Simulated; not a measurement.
# ZrB2, r2SCAN: a self-consistent calculation at fixed positions

Program: an electronic-structure code (development build), plane waves with its own PAW datasets. The cell matches entry 1510857 of the Crystallography Open Database, at 1.027 times its volume per atom.

## Input

Lengths are in Å, energies in eV and positions fractional. Keys for the starting density, mixing and convergence are left out.

```yaml
crystal:
  lattice:
    - [1.599262, 2.770002, 0.0]
    - [-1.599262, 2.770002, 0.0]
    - [0.0, 0.0, 3.564789]
  atoms:
    - { symbol: Zr, position: [0.0, 0.0, 0.0] }
    - { symbol: B, position: [0.3333, 0.3334, 0.5] }
    - { symbol: B, position: [0.6666, 0.6667, 0.5] }
kpoints:
  mp_grid: { grid: [6, 6, 5], shift: [0.0, 0.0, 0.0] }
magnetization:
  spin_polarized: false
scf:
  occupations: { method: fermi_dirac }
  lower_state_search: "off"
hamiltonian:
  pseudopotentials: { kind: paw }
  xc: r2scan
basis:
  ecutwfc: 500
```

## Result

- Free energy: -4511.2804 eV per cell, -1503.7601 eV per atom (its zero depends on the PAW datasets)
- Energy extrapolated to zero smearing: -4511.2710 eV per cell
- Valence electrons: 18
- k-points at the start of the run: 39
- Spin: not polarised

Electrons near each atom are the smooth valence density's integral over a sphere (radii in Å: Zr 1.40, B 1.15). The spheres may overlap, only waves up to 11 Å⁻¹ are summed, and the values aren't ionic charges.

| Atom | Electrons |
|---|---|
| Zr 1 | 10.28 |
| B 2 | 3.17 |
| B 3 | 3.17 |

Long-wave Fourier components of the smooth valence density, as its integral over the cell times exp(-iG·r), in electrons:

| h k l | d, Å | Re | Im |
|---|---|---|---|
| 0 0 1 | 3.565 | 3.65 | 0.00 |
| 0 1 0 | 2.770 | 4.07 | 0.00 |
| 1 0 0 | 2.770 | 4.07 | 0.00 |
| 1 1 0 | 2.770 | 4.07 | 0.00 |
| 0 1 1 | 2.187 | 4.42 | 0.00 |
| 0 1 -1 | 2.187 | 4.42 | 0.00 |
| 1 0 1 | 2.187 | 4.42 | 0.00 |
| 1 0 -1 | 2.187 | 4.42 | 0.00 |
| 1 1 1 | 2.187 | 4.42 | 0.00 |
| 1 1 -1 | 2.187 | 4.42 | 0.00 |
| 0 0 2 | 1.782 | 2.97 | 0.00 |
| 1 -1 0 | 1.599 | 1.94 | 0.00 |
| 1 2 0 | 1.599 | 1.94 | 0.00 |
| 2 1 0 | 1.599 | 1.94 | 0.00 |

This state isn't known to be the ground state.
